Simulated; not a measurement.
# NaCdZr2F11, PBE: a self-consistent calculation at fixed positions

Program: an electronic-structure code (development build), plane waves with its own PAW datasets. The cell is a known structure type with other elements put in, then strained and with its atoms displaced. It was generated, and needn't be a real material.

## Input

Lengths are in Å, energies in eV and positions fractional. Keys for the starting density, mixing and convergence are left out.

```yaml
crystal:
  lattice:
    - [4.662073, 3.362685, -0.141153]
    - [4.744366, -3.473618, -0.157908]
    - [3.780026, -0.059212, -6.793794]
  atoms:
    - { symbol: Na, position: [0.984568, 0.006368, 0.003918] }
    - { symbol: Cd, position: [0.994401, 0.99912, 0.490326] }
    - { symbol: Zr, position: [0.497305, 0.48702, 0.748164] }
    - { symbol: Zr, position: [0.49619, 0.510279, 0.232828] }
    - { symbol: F, position: [0.489187, 0.501712, 0.507357] }
    - { symbol: F, position: [0.335863, 0.645195, 0.022623] }
    - { symbol: F, position: [0.659569, 0.319107, 8.9e-05] }
    - { symbol: F, position: [0.261866, 0.206761, 0.371366] }
    - { symbol: F, position: [0.75418, 0.739609, 0.650812] }
    - { symbol: F, position: [0.294061, 0.243951, 0.875081] }
    - { symbol: F, position: [0.718463, 0.718358, 0.125366] }
    - { symbol: F, position: [0.263454, 0.798473, 0.683656] }
    - { symbol: F, position: [0.20963, 0.776324, 0.287484] }
    - { symbol: F, position: [0.776048, 0.182338, 0.31942] }
    - { symbol: F, position: [0.811388, 0.23201, 0.682958] }
kpoints:
  mp_grid: { grid: [4, 4, 3], shift: [0.5, 0.5, 0.0] }
magnetization:
  spin_polarized: false
scf:
  occupations: { method: gaussian, width: 0.0262 }
  lower_state_search: "off"
hamiltonian:
  pseudopotentials: { kind: paw }
  xc: pbe
basis:
  ecutwfc: 420
```

## Result

- Free energy: -27016.5276 eV per cell, -1801.1018 eV per atom (its zero depends on the PAW datasets)
- Energy extrapolated to zero smearing: -27016.5276 eV per cell
- Valence electrons: 130
- k-points at the start of the run: 24
- Spin: not polarised

Electrons near each atom are the smooth valence density's integral over a sphere (radii in Å: Na 1.40, Cd 1.40, Zr 1.40, F 0.96). The spheres may overlap, only waves up to 11 Å⁻¹ are summed, and the values aren't ionic charges.

| Atom | Electrons |
|---|---|
| Na 1 | 8.33 |
| Cd 2 | 19.22 |
| Zr 3 | 11.08 |
| Zr 4 | 10.99 |
| F 5 | 6.87 |
| F 6 | 6.79 |
| F 7 | 6.75 |
| F 8 | 6.78 |
| F 9 | 6.77 |
| F 10 | 6.82 |
| F 11 | 6.86 |
| F 12 | 6.78 |
| F 13 | 6.79 |
| F 14 | 6.78 |
| F 15 | 6.77 |

Long-wave Fourier components of the smooth valence density, as its integral over the cell times exp(-iG·r), in electrons:

| h k l | d, Å | Re | Im |
|---|---|---|---|
| 0 0 1 | 6.670 | -11.2 | -1.62 |
| 0 1 0 | 5.265 | 0.82 | -0.84 |
| 1 0 0 | 5.170 | -4.94 | 0.28 |
| 0 1 1 | 5.044 | -12.1 | -2.23 |
| 1 0 1 | 4.939 | -15.6 | -1.55 |
| 1 1 1 | 4.678 | -9.83 | -1.25 |
| 1 1 0 | 4.037 | 56.3 | -0.87 |
| 1 1 2 | 3.652 | 4.43 | -0.52 |
| 0 1 -1 | 3.585 | -14.4 | 2.60 |
| 1 0 -1 | 3.562 | -10.4 | 1.79 |
| 1 -1 0 | 3.417 | 36.6 | 0.57 |
| 0 1 2 | 3.381 | 43.9 | 4.20 |
| 1 0 2 | 3.342 | 38.1 | 4.59 |
| 0 0 2 | 3.335 | 6.59 | -3.59 |

This state isn't known to be the ground state.
